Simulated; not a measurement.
# Ba3Cd2Sb4, a composed functional: a self-consistent calculation at fixed positions

Program: an electronic-structure code (development build), plane waves with its own PAW datasets. The cell is a known structure type with other elements put in, at an estimated volume, with no exact symmetry. It was generated, and needn't be a real material.

## Input

Lengths are in Å, energies in eV and positions fractional. Keys for the starting density, mixing and convergence are left out.

```yaml
crystal:
  lattice:
    - [0.07193509, 4.90333443, -0.00841387]
    - [8.86753744, -2.31987696, 0.0838315]
    - [2.83685902, 0.05522698, -7.09022581]
  atoms:
    - { symbol: Ba, position: [0.132891, 0.275892, 0.415493] }
    - { symbol: Ba, position: [0.849852, 0.717913, 0.590357] }
    - { symbol: Ba, position: [0.990891, 0.996614, 0.993408] }
    - { symbol: Cd, position: [0.322254, 0.671788, 0.962206] }
    - { symbol: Cd, position: [0.664002, 0.335718, 0.029935] }
    - { symbol: Sb, position: [0.225053, 0.422172, 0.806005] }
    - { symbol: Sb, position: [0.779838, 0.587937, 0.177982] }
    - { symbol: Sb, position: [0.521349, 0.995696, 0.681559] }
    - { symbol: Sb, position: [0.526233, 0.999984, 0.323223] }
kpoints:
  mp_grid: { grid: [4, 2, 3], shift: [0.5, 0.0, 0.0] }
magnetization:
  spin_polarized: false
scf:
  occupations: { method: fermi_dirac }
  lower_state_search: "off"
hamiltonian:
  pseudopotentials: { kind: paw }
  xc: { exchange: slater, correlation: pbe }
basis:
  ecutwfc: 420
```

## Result

- Free energy: -58391.2589 eV per cell, -6487.9177 eV per atom (its zero depends on the PAW datasets)
- Energy extrapolated to zero smearing: -58391.2343 eV per cell
- Valence electrons: 130
- k-points at the start of the run: 12
- Spin: not polarised

Electrons near each atom are the smooth valence density's integral over a sphere (radii in Å: Ba 1.40, Cd 1.40, Sb 1.40). The spheres may overlap, only waves up to 11 Å⁻¹ are summed, and the values aren't ionic charges.

| Atom | Electrons |
|---|---|
| Ba 1 | 7.32 |
| Ba 2 | 7.33 |
| Ba 3 | 7.36 |
| Cd 4 | 18.74 |
| Cd 5 | 18.72 |
| Sb 6 | 13.12 |
| Sb 7 | 13.12 |
| Sb 8 | 13.18 |
| Sb 9 | 13.14 |

Long-wave Fourier components of the smooth valence density, as its integral over the cell times exp(-iG·r), in electrons:

| h k l | d, Å | Re | Im |
|---|---|---|---|
| 0 1 0 | 8.294 | -9.52 | 1.71 |
| 0 0 1 | 7.115 | 29.4 | 2.18 |
| 0 1 1 | 6.744 | -30.7 | 0.51 |
| 1 0 0 | 4.734 | -21.4 | 3.57 |
| 1 -1 0 | 4.668 | -18.8 | 3.27 |
| 0 1 -1 | 4.633 | -24.4 | 1.92 |
| 0 2 1 | 4.332 | -17.8 | 1.00 |
| 1 0 1 | 4.152 | 17.7 | -1.32 |
| 0 2 0 | 4.147 | 12.2 | 0.50 |
| 1 -1 -1 | 4.092 | 15.9 | -3.17 |
| 0 1 2 | 3.808 | -5.29 | 1.36 |
| 1 0 -1 | 3.760 | -25.3 | -0.40 |
| 1 -1 1 | 3.738 | -24.2 | -4.23 |
| 1 1 0 | 3.716 | -6.88 | 3.81 |

This state isn't known to be the ground state.
